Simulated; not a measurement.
# Ni2Ga4, PBE: a self-consistent calculation at fixed positions

Program: an electronic-structure code (development build), plane waves with its own PAW datasets. The cell is a known structure type with other elements put in, at an estimated volume. It was generated, and needn't be a real material.

## Input

Lengths are in Å, energies in eV and positions fractional. Keys for the starting density, mixing and convergence are left out.

```yaml
crystal:
  lattice:
    - [0.0, 0.0, 4.783053]
    - [3.100443, -3.100443, 2.391527]
    - [3.100443, 3.100443, -2.391527]
  atoms:
    - { symbol: Ni, position: [0.25, 0.0, 0.0] }
    - { symbol: Ni, position: [0.75, 0.0, 0.0] }
    - { symbol: Ga, position: [0.66, 0.5, 0.82] }
    - { symbol: Ga, position: [0.16, 0.18, 0.5] }
    - { symbol: Ga, position: [0.34, 0.5, 0.18] }
    - { symbol: Ga, position: [0.84, 0.82, 0.5] }
kpoints:
  mp_grid: { grid: [5, 4, 4], shift: [0.0, 0.5, 0.5] }
magnetization:
  spin_polarized: false
scf:
  occupations: { method: cold, width: 0.1258 }
  lower_state_search: "off"
hamiltonian:
  pseudopotentials: { kind: paw }
  xc: pbe
basis:
  ecutwfc: 420
```

## Result

- Free energy: -26813.0330 eV per cell, -4468.8388 eV per atom (its zero depends on the PAW datasets)
- Energy extrapolated to zero smearing: -26813.0348 eV per cell
- Valence electrons: 88
- k-points at the start of the run: 26
- Spin: not polarised

Electrons near each atom are the smooth valence density's integral over a sphere (radii in Å: Ni 1.38, Ga 1.40). The spheres may overlap, only waves up to 11 Å⁻¹ are summed, and the values aren't ionic charges.

| Atom | Electrons |
|---|---|
| Ni 1 | 17.91 |
| Ni 2 | 17.91 |
| Ga 3 | 12.04 |
| Ga 4 | 12.04 |
| Ga 5 | 12.04 |
| Ga 6 | 12.04 |

Long-wave Fourier components of the smooth valence density, as its integral over the cell times exp(-iG·r), in electrons:

| h k l | d, Å | Re | Im |
|---|---|---|---|
| 0 1 0 | 4.385 | 19.0 | 0.00 |
| 0 0 1 | 4.385 | 19.0 | 0.00 |
| 0 1 1 | 3.100 | 12.0 | 0.00 |
| 0 1 -1 | 3.100 | 12.0 | 0.00 |
| 1 1 1 | 2.399 | 24.2 | 0.00 |
| 1 2 0 | 2.399 | -24.1 | 0.00 |
| 1 2 -1 | 2.399 | 24.1 | 0.00 |
| 1 -1 -1 | 2.399 | -24.2 | 0.00 |
| 1 0 1 | 2.399 | -24.1 | 0.00 |
| 1 0 -2 | 2.399 | 24.1 | 0.00 |
| 1 -1 0 | 2.399 | 24.1 | 0.00 |
| 1 1 -2 | 2.399 | -24.1 | 0.00 |
| 2 1 -1 | 2.392 | 7.67 | 0.00 |
| 0 2 0 | 2.192 | 27.7 | 0.00 |

This state isn't known to be the ground state.
